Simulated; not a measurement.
# KDy2F7, PBE: a self-consistent calculation at fixed positions

Program: an electronic-structure code (development build), plane waves with its own PAW datasets. The cell is a known structure type with other elements put in, at an estimated volume. It was generated, and needn't be a real material.

## Input

Lengths are in Å, energies in eV and positions fractional. Keys for the starting density, mixing and convergence are left out.

```yaml
crystal:
  lattice:
    - [6.664092, 0.0, 0.0]
    - [0.0, 4.304913, 0.0]
    - [-2.873543, 0.0, 5.907327]
  atoms:
    - { symbol: K, position: [0.5, 0.5, 0.0] }
    - { symbol: Dy, position: [0.1922, 0.0, 0.3088] }
    - { symbol: Dy, position: [0.8078, 0.0, 0.6912] }
    - { symbol: F, position: [0.543, 0.0, 0.329] }
    - { symbol: F, position: [0.457, 0.0, 0.671] }
    - { symbol: F, position: [0.1674, 0.0, 0.9546] }
    - { symbol: F, position: [0.8326, 0.0, 0.0454] }
    - { symbol: F, position: [0.2112, 0.5, 0.2932] }
    - { symbol: F, position: [0.7888, 0.5, 0.7068] }
    - { symbol: F, position: [0.0, 0.8928, 0.5] }
kpoints:
  mp_grid: { grid: [3, 4, 3], shift: [0.5, 0.0, 0.0] }
magnetization:
  spin_polarized: false
scf:
  occupations: { method: fermi_dirac }
  lower_state_search: "off"
hamiltonian:
  pseudopotentials: { kind: paw }
  xc: pbe
basis:
  ecutwfc: 420
```

## Result

- Free energy: -28416.0094 eV per cell, -2841.6009 eV per atom (its zero depends on the PAW datasets)
- Energy extrapolated to zero smearing: -28415.1735 eV per cell
- Valence electrons: 98
- k-points at the start of the run: 15
- Spin: not polarised

Electrons near each atom are the smooth valence density's integral over a sphere (radii in Å: K 1.40, Dy 1.40, F 0.96). The spheres may overlap, only waves up to 11 Å⁻¹ are summed, and the values aren't ionic charges.

| Atom | Electrons |
|---|---|
| K 1 | 7.78 |
| Dy 2 | 17.95 |
| Dy 3 | 17.95 |
| F 4 | 6.72 |
| F 5 | 6.72 |
| F 6 | 6.72 |
| F 7 | 6.72 |
| F 8 | 6.74 |
| F 9 | 6.74 |
| F 10 | 6.73 |

Long-wave Fourier components of the smooth valence density, as its integral over the cell times exp(-iG·r), in electrons:

| h k l | d, Å | Re | Im |
|---|---|---|---|
| 1 0 0 | 5.993 | 8.35 | 0.00 |
| 0 0 1 | 5.907 | -8.69 | 0.00 |
| 1 0 -1 | 5.609 | 28.7 | 0.00 |
| 0 1 0 | 4.305 | 41.9 | 4.00 |
| 1 0 1 | 3.509 | -34.4 | 0.00 |
| 1 1 0 | 3.496 | 11.8 | 3.74 |
| 1 -1 0 | 3.496 | 11.8 | -3.74 |
| 0 1 1 | 3.479 | -11.4 | -3.73 |
| 0 1 -1 | 3.479 | -11.4 | -3.73 |
| 1 1 -1 | 3.415 | 16.4 | -3.72 |
| 1 -1 -1 | 3.415 | 16.4 | 3.72 |
| 2 0 -1 | 3.322 | 23.6 | 0.00 |
| 1 0 -2 | 3.278 | -23.5 | 0.00 |
| 2 0 0 | 2.996 | -14.1 | 0.00 |

This state isn't known to be the ground state.
